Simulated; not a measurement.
# Tm2In2, PBE +U: a self-consistent calculation at fixed positions

Program: an electronic-structure code (development build), plane waves with its own PAW datasets. The cell matches entry 2310953 of the Crystallography Open Database, at 1.025 times its volume per atom.

## Input

Lengths are in Å, energies in eV and positions fractional. Keys for the starting density, mixing and convergence are left out.

```yaml
crystal:
  lattice:
    - [3.77035867, 3.77035867, 0.0]
    - [3.77035867, -3.77035867, 0.0]
    - [0.0, 0.0, 3.77035867]
  atoms:
    - { symbol: Tm, position: [0.0, 0.5, 0.5], spin: 2, spin_axis: [0.0, 0.0, 1.0] }
    - { symbol: Tm, position: [0.5, 0.0, 0.5], spin: -2, spin_axis: [0.0, 0.0, 1.0] }
    - { symbol: In, position: [0.0, 0.0, 0.0] }
    - { symbol: In, position: [0.5, 0.5, 0.0] }
kpoints:
  mp_grid: { grid: [4, 4, 5], shift: [0.0, 0.0, 0.0] }
magnetization:
  noncollinear: true
  spin_orbit: false
scf:
  occupations: { method: fermi_dirac }
hamiltonian:
  pseudopotentials: { kind: paw }
  xc: pbe
  hubbard:
    projectors: all-electron-ortho-atomic
    sites: [{ species: Tm, l: f, u_eff: 2.03 }]
basis:
  ecutwfc: 420
```

## Result

- Free energy: -37020.1470 eV per cell, -9255.0368 eV per atom (its zero depends on the PAW datasets)
- Energy extrapolated to zero smearing: -37020.0663 eV per cell
- Valence electrons: 72
- k-points at the start of the run: 18
- Spin: spinor wavefunctions
- Total spin moment of the cell: about (0.0, 0.0, 0.0) μB

Electrons near each atom are the smooth valence density's integral over a sphere (radii in Å: Tm 1.40, In 1.40). The spheres may overlap, only waves up to 11 Å⁻¹ are summed, and the values aren't ionic charges. The spin moments are the program's own, under a smooth weight round each atom that overlaps its neighbours', so an atom can show some of a neighbour's spin and they needn't add up to the total.

| Atom | Electrons | Spin moment (x, y, z), μB |
|---|---|---|
| Tm 1 | 20.87 | 0.00, 0.00, 1.22 |
| Tm 2 | 20.87 | 0.00, 0.00, -1.22 |
| In 3 | 11.52 | 0.00, 0.00, 0.00 |
| In 4 | 11.52 | 0.00, 0.00, 0.00 |

Eigenvalues of the Hubbard occupation matrices (spin and orbital together):

- Tm 1 4f: 0.01 0.78 0.98 0.99 0.99 0.99 0.99 0.99 0.99 0.99 1.00 1.00 1.00 1.00
- Tm 2 4f: 0.01 0.78 0.98 0.99 0.99 0.99 0.99 0.99 0.99 0.99 1.00 1.00 1.00 1.00

Long-wave Fourier components of the smooth valence density, as its integral over the cell times exp(-iG·r), in electrons:

| h k l | d, Å | Re | Im |
|---|---|---|---|
| 1 1 0 | 3.770 | -17.3 | 0.00 |
| 0 0 1 | 3.770 | -17.2 | 0.00 |
| 1 -1 0 | 3.770 | -17.3 | 0.00 |
| 1 1 1 | 2.666 | 42.8 | 0.00 |
| 1 1 -1 | 2.666 | 42.8 | 0.00 |
| 2 0 0 | 2.666 | 42.8 | 0.00 |
| 0 2 0 | 2.666 | 42.8 | 0.00 |
| 1 -1 1 | 2.666 | 42.8 | 0.00 |
| 1 -1 -1 | 2.666 | 42.8 | 0.00 |
| 0 2 1 | 2.177 | -14.9 | 0.00 |
| 0 2 -1 | 2.177 | -14.9 | 0.00 |
| 2 0 1 | 2.177 | -14.9 | 0.00 |
| 2 0 -1 | 2.177 | -14.9 | 0.00 |
| 2 2 0 | 1.885 | 30.7 | 0.00 |

This state isn't known to be the ground state. An open f shell has many self-consistent states, and a run often ends in a higher one.
